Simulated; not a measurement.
# HoFe, PBE: a self-consistent calculation at fixed positions

Program: an electronic-structure code (development build), plane waves with its own PAW datasets. The cell is a known structure type with other elements put in, then strained and with its atoms displaced. It was generated, and needn't be a real material.

## Input

Lengths are in Å, energies in eV and positions fractional. Keys for the starting density, mixing and convergence are left out.

```yaml
crystal:
  lattice:
    - [3.746416, -0.118618, 0.044833]
    - [-0.118618, 3.527188, -0.033134]
    - [0.044833, -0.033134, 3.786742]
  atoms:
    - { symbol: Ho, position: [0.082124, 0.031328, 0.996775] }
    - { symbol: Fe, position: [0.677621, 0.47066, 0.370974] }
kpoints:
  mp_grid: { grid: [5, 5, 5], shift: [0.5, 0.5, 0.0] }
magnetization:
  spin_polarized: false
scf:
  occupations: { method: fermi_dirac }
  lower_state_search: "off"
hamiltonian:
  pseudopotentials: { kind: paw }
  xc: pbe
basis:
  ecutwfc: 420
```

## Result

- Free energy: -15795.6839 eV per cell, -7897.8419 eV per atom (its zero depends on the PAW datasets)
- Energy extrapolated to zero smearing: -15795.3159 eV per cell
- Valence electrons: 37
- k-points at the start of the run: 63
- Spin: not polarised

Electrons near each atom are the smooth valence density's integral over a sphere (radii in Å: Ho 1.40, Fe 1.40). The spheres may overlap, only waves up to 11 Å⁻¹ are summed, and the values aren't ionic charges.

| Atom | Electrons |
|---|---|
| Ho 1 | 18.96 |
| Fe 2 | 15.28 |

Long-wave Fourier components of the smooth valence density, as its integral over the cell times exp(-iG·r), in electrons:

| h k l | d, Å | Re | Im |
|---|---|---|---|
| 0 0 1 | 3.785 | 6.73 | -9.05 |
| 1 0 0 | 3.740 | 7.86 | 3.90 |
| 0 1 0 | 3.521 | 2.43 | -5.23 |
| 1 0 1 | 2.691 | 21.2 | -9.17 |
| 1 -1 0 | 2.651 | 14.5 | -14.1 |
| 1 0 -1 | 2.630 | 6.86 | -16.1 |
| 0 1 -1 | 2.600 | 20.3 | -8.77 |
| 0 1 1 | 2.557 | 17.4 | 6.53 |
| 1 1 0 | 2.484 | 14.9 | -15.8 |
| 1 -1 1 | 2.202 | 1.95 | 1.22 |
| 1 -1 -1 | 2.142 | 14.2 | 4.19 |
| 1 1 1 | 2.080 | -1.04 | -5.26 |
| 1 1 -1 | 2.074 | 8.80 | 1.94 |
| 0 0 2 | 1.893 | 8.36 | 8.31 |

This state isn't known to be the ground state.
